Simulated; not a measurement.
# CdI2, PBEsol: a self-consistent calculation at fixed positions

Program: an electronic-structure code (development build), plane waves with its own PAW datasets. The cell is a known structure type with other elements put in, at an estimated volume. It was generated, and needn't be a real material.

## Input

Lengths are in Å, energies in eV and positions fractional. Keys for the starting density, mixing and convergence are left out.

```yaml
crystal:
  lattice:
    - [2.176642, 3.770054, 0.0]
    - [-2.176642, 3.770054, 0.0]
    - [0.0, 0.0, 7.049903]
  atoms:
    - { symbol: Cd, position: [0.0, 0.0, 0.0] }
    - { symbol: I, position: [0.3333, 0.3334, 0.25] }
    - { symbol: I, position: [0.6667, 0.6666, 0.75] }
kpoints:
  mp_grid: { grid: [5, 5, 3], shift: [0.0, 0.0, 0.5] }
magnetization:
  spin_polarized: false
scf:
  occupations: { method: fermi_dirac }
  lower_state_search: "off"
hamiltonian:
  pseudopotentials: { kind: paw }
  xc: pbesol
basis:
  ecutwfc: 420
```

## Result

- Free energy: -23050.2314 eV per cell, -7683.4105 eV per atom (its zero depends on the PAW datasets)
- Energy extrapolated to zero smearing: -23050.2314 eV per cell
- Valence electrons: 54
- k-points at the start of the run: 24
- Spin: not polarised

Electrons near each atom are the smooth valence density's integral over a sphere (radii in Å: Cd 1.40, I 1.40). The spheres may overlap, only waves up to 11 Å⁻¹ are summed, and the values aren't ionic charges.

| Atom | Electrons |
|---|---|
| Cd 1 | 18.51 |
| I 2 | 15.05 |
| I 3 | 15.05 |

Long-wave Fourier components of the smooth valence density, as its integral over the cell times exp(-iG·r), in electrons:

| h k l | d, Å | Re | Im |
|---|---|---|---|
| 0 0 1 | 7.050 | 18.3 | 0.00 |
| 0 1 0 | 3.770 | 3.24 | 0.00 |
| 1 0 0 | 3.770 | 3.25 | 0.00 |
| 1 1 0 | 3.770 | 3.25 | 0.00 |
| 0 0 2 | 3.525 | -8.14 | 0.00 |
| 0 1 1 | 3.325 | -4.76 | 0.00 |
| 0 1 -1 | 3.325 | 33.2 | 0.00 |
| 1 0 1 | 3.325 | -4.77 | 0.00 |
| 1 0 -1 | 3.325 | 33.2 | 0.00 |
| 1 1 1 | 3.325 | 33.2 | 0.00 |
| 1 1 -1 | 3.325 | -4.77 | 0.00 |
| 0 1 2 | 2.575 | 20.6 | 0.00 |
| 0 1 -2 | 2.575 | 20.8 | 0.00 |
| 1 0 2 | 2.575 | 20.6 | 0.00 |

This state isn't known to be the ground state.
